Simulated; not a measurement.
# UNaO4, HSE06: a self-consistent calculation at fixed positions

Program: an electronic-structure code (development build), plane waves with its own PAW datasets. The cell matches entry 9001846 of the Crystallography Open Database, at 1.000 times its volume per atom. It carries a charge of +1 e.

## Input

Lengths are in Å, energies in eV and positions fractional. Keys for the starting density, mixing and convergence are left out.

```yaml
crystal:
  lattice:
    - [1.977, 1.14142, 5.88667]
    - [-1.977, 1.14142, 5.88667]
    - [0.0, -2.28284, 5.88667]
  atoms:
    - { symbol: U, position: [0.0, 0.0, 0.0], spin: 2.0 }
    - { symbol: Na, position: [0.5, 0.5, 0.5] }
    - { symbol: O, position: [0.1069, 0.1069, 0.1069] }
    - { symbol: O, position: [0.8931, 0.8931, 0.8931] }
    - { symbol: O, position: [0.3488, 0.3488, 0.3488] }
    - { symbol: O, position: [0.6512, 0.6512, 0.6512] }
kpoints:
  mp_grid: { grid: [5, 5, 5], shift: [0, 0, 0] }
magnetization:
  spin_polarized: true
scf:
  occupations: { method: gaussian, width: 0.0424 }
hamiltonian:
  pseudopotentials: { kind: paw }
  xc: hse06
total_charge: 1
basis:
  ecutwfc: 420
```

## Result

- Free energy: -17856.1399 eV per cell, -2976.0233 eV per atom (its zero depends on the PAW datasets)
- Energy extrapolated to zero smearing: -17856.1399 eV per cell
- Valence electrons: 46
- k-points at the start of the run: 19
- Spin: collinear
- Total spin moment of the cell: about 2.0 μB

Electrons near each atom are the smooth valence density's integral over a sphere (radii in Å: U 1.40, Na 1.40, O 0.95). The spheres may overlap, only waves up to 11 Å⁻¹ are summed, and the values aren't ionic charges. The spin moments are the program's own, from other spheres that don't overlap.

| Atom | Electrons | Spin moment, μB |
|---|---|---|
| U 1 | 11.50 | -0.07 |
| Na 2 | 8.22 | 0.00 |
| O 3 | 5.67 | 0.24 |
| O 4 | 5.67 | 0.24 |
| O 5 | 5.55 | 0.77 |
| O 6 | 5.55 | 0.77 |

Long-wave Fourier components of the smooth valence density, as the integral over the cell of the density times exp(-iG·r), in electrons:

| h k l | d, Å | Re | Im |
|---|---|---|---|
| 1 1 1 | 5.887 | 8.10 | 0.00 |
| 0 0 1 | 3.362 | 1.37 | 0.00 |
| 0 1 0 | 3.362 | 1.37 | 0.00 |
| 1 0 0 | 3.362 | 1.37 | 0.00 |
| 1 1 0 | 3.193 | 11.9 | 0.00 |
| 0 1 1 | 3.193 | 11.9 | 0.00 |
| 1 0 1 | 3.193 | 11.9 | 0.00 |
| 2 2 2 | 2.943 | 13.5 | 0.00 |
| 1 1 2 | 2.706 | -3.13 | 0.00 |
| 1 2 1 | 2.706 | -3.13 | 0.00 |
| 2 1 1 | 2.706 | -3.13 | 0.00 |
| 2 2 1 | 2.458 | -10.3 | 0.00 |
| 1 2 2 | 2.458 | -10.3 | 0.00 |
| 2 1 2 | 2.458 | -10.3 | 0.00 |

This state isn't known to be the ground state. An open f shell has many self-consistent states, and a run often ends in a higher one.
